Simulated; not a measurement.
# Lu4Se8Mg2, r2SCAN: a self-consistent calculation at fixed positions

Program: an electronic-structure code (development build), plane waves with its own PAW datasets. The cell is a known structure type with other elements put in, then strained and with its atoms displaced. It was generated, and needn't be a real material.

## Input

Lengths are in Å, energies in eV and positions fractional. Keys for the starting density, mixing and convergence are left out.

```yaml
crystal:
  lattice:
    - [-0.201767, 5.756673, 5.798717]
    - [5.700269, -0.133916, 5.730866]
    - [5.723615, 5.712169, -0.157262]
  atoms:
    - { symbol: Lu, position: [0.628899, 0.620309, 0.624278] }
    - { symbol: Lu, position: [0.124012, 0.623851, 0.621673] }
    - { symbol: Lu, position: [0.624984, 0.62085, 0.139524] }
    - { symbol: Lu, position: [0.625431, 0.120773, 0.625126] }
    - { symbol: Se, position: [0.372602, 0.375119, 0.378972] }
    - { symbol: Se, position: [0.369436, 0.867048, 0.876623] }
    - { symbol: Se, position: [0.369601, 0.383093, 0.883957] }
    - { symbol: Se, position: [0.883231, 0.371557, 0.870836] }
    - { symbol: Se, position: [0.881286, 0.376656, 0.377979] }
    - { symbol: Se, position: [0.884532, 0.879489, 0.873392] }
    - { symbol: Se, position: [0.374006, 0.884753, 0.372689] }
    - { symbol: Se, position: [0.877314, 0.87088, 0.375445] }
    - { symbol: Mg, position: [0.002283, 0.00411, 0.006931] }
    - { symbol: Mg, position: [0.250604, 0.245081, 0.252676] }
kpoints:
  mp_grid: { grid: [3, 3, 3], shift: [0.0, 0.0, 0.0] }
magnetization:
  spin_polarized: false
scf:
  occupations: { method: cold, width: 0.2711 }
  lower_state_search: "off"
hamiltonian:
  pseudopotentials: { kind: paw }
  xc: r2scan
basis:
  ecutwfc: 500
```

## Result

- Free energy: -106678.0247 eV per cell, -7619.8589 eV per atom (its zero depends on the PAW datasets)
- Energy extrapolated to zero smearing: -106678.0247 eV per cell
- Valence electrons: 248
- k-points at the start of the run: 14
- Spin: not polarised

Electrons near each atom are the smooth valence density's integral over a sphere (radii in Å: Lu 1.40, Se 1.40, Mg 1.40). The spheres may overlap, only waves up to 11 Å⁻¹ are summed, and the values aren't ionic charges.

| Atom | Electrons |
|---|---|
| Lu 1 | 22.67 |
| Lu 2 | 22.65 |
| Lu 3 | 22.62 |
| Lu 4 | 22.62 |
| Se 5 | 15.18 |
| Se 6 | 15.12 |
| Se 7 | 15.13 |
| Se 8 | 15.15 |
| Se 9 | 15.15 |
| Se 10 | 15.14 |
| Se 11 | 15.16 |
| Se 12 | 15.17 |
| Mg 13 | 9.10 |
| Mg 14 | 9.11 |

Long-wave Fourier components of the smooth valence density, as the integral over the cell of the density times exp(-iG·r), in electrons:

| h k l | d, Å | Re | Im |
|---|---|---|---|
| 1 0 0 | 6.839 | -19.9 | 20.7 |
| 0 0 1 | 6.769 | -25.0 | 20.9 |
| 0 1 0 | 6.734 | -23.6 | 22.4 |
| 1 1 1 | 6.529 | -19.7 | -19.9 |
| 1 1 0 | 5.840 | 0.28 | -0.53 |
| 0 1 1 | 5.808 | 1.50 | -0.67 |
| 1 0 1 | 5.799 | 0.75 | -0.39 |
| 1 0 -1 | 4.200 | 15.8 | -4.70 |
| 1 -1 0 | 4.169 | 15.7 | -0.17 |
| 0 1 -1 | 4.149 | 15.8 | -0.83 |
| 2 1 1 | 4.082 | 15.8 | -2.15 |
| 1 1 2 | 4.041 | 15.8 | 5.88 |
| 1 2 1 | 4.040 | 15.4 | -0.19 |
| 1 -1 -1 | 3.567 | 35.1 | 37.4 |

This state isn't known to be the ground state.
